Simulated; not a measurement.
# LuAs, a composed functional: a self-consistent calculation at fixed positions

Program: an electronic-structure code (development build), plane waves with its own PAW datasets. The cell is a known structure type with other elements put in, then strained and with its atoms displaced. It was generated, and needn't be a real material.

## Input

Lengths are in Å, energies in eV and positions fractional. Keys for the starting density, mixing and convergence are left out.

```yaml
crystal:
  lattice:
    - [-0.007612, 2.892124, 2.888971]
    - [2.88384, 0.00207, 2.879288]
    - [2.893888, 2.892489, -0.007977]
  atoms:
    - { symbol: Lu, position: [0.017007, 0.973825, 0.012011] }
    - { symbol: As, position: [0.47551, 0.469719, 0.46868] }
kpoints:
  mp_grid: { grid: [5, 5, 5], shift: [0.0, 0.0, 0.0] }
magnetization:
  spin_polarized: false
scf:
  occupations: { method: gaussian, width: 0.0537 }
  lower_state_search: "off"
hamiltonian:
  pseudopotentials: { kind: paw }
  xc: { exchange: r2scan, correlation: pbesol }
basis:
  ecutwfc: 500
```

## Result

- Free energy: -19629.0504 eV per cell, -9814.5252 eV per atom (its zero depends on the PAW datasets)
- Energy extrapolated to zero smearing: -19629.0504 eV per cell
- Valence electrons: 40
- k-points at the start of the run: 63
- Spin: not polarised

Electrons near each atom are the smooth valence density's integral over a sphere (radii in Å: Lu 1.40, As 1.40). The spheres may overlap, only waves up to 11 Å⁻¹ are summed, and the values aren't ionic charges.

| Atom | Electrons |
|---|---|
| Lu 1 | 22.80 |
| As 2 | 14.38 |

Long-wave Fourier components of the smooth valence density, as its integral over the cell times exp(-iG·r), in electrons:

| h k l | d, Å | Re | Im |
|---|---|---|---|
| 0 0 1 | 3.345 | 7.44 | -3.53 |
| 1 0 0 | 3.344 | 7.30 | -3.63 |
| 1 1 1 | 3.333 | 8.84 | -5.97 |
| 0 1 0 | 3.329 | 7.21 | 0.91 |
| 0 1 1 | 2.893 | 25.9 | 5.25 |
| 1 0 1 | 2.891 | 25.8 | 0.38 |
| 1 1 0 | 2.888 | 26.1 | 4.32 |
| 1 0 -1 | 2.050 | 20.2 | -0.72 |
| 1 1 2 | 2.046 | 18.2 | 3.69 |
| 1 -1 0 | 2.044 | 19.6 | -3.70 |
| 2 1 1 | 2.044 | 18.3 | 3.05 |
| 0 1 -1 | 2.043 | 19.7 | 3.00 |
| 1 2 1 | 2.038 | 18.1 | 6.70 |
| 0 1 2 | 1.747 | 5.74 | -3.20 |

This state isn't known to be the ground state.
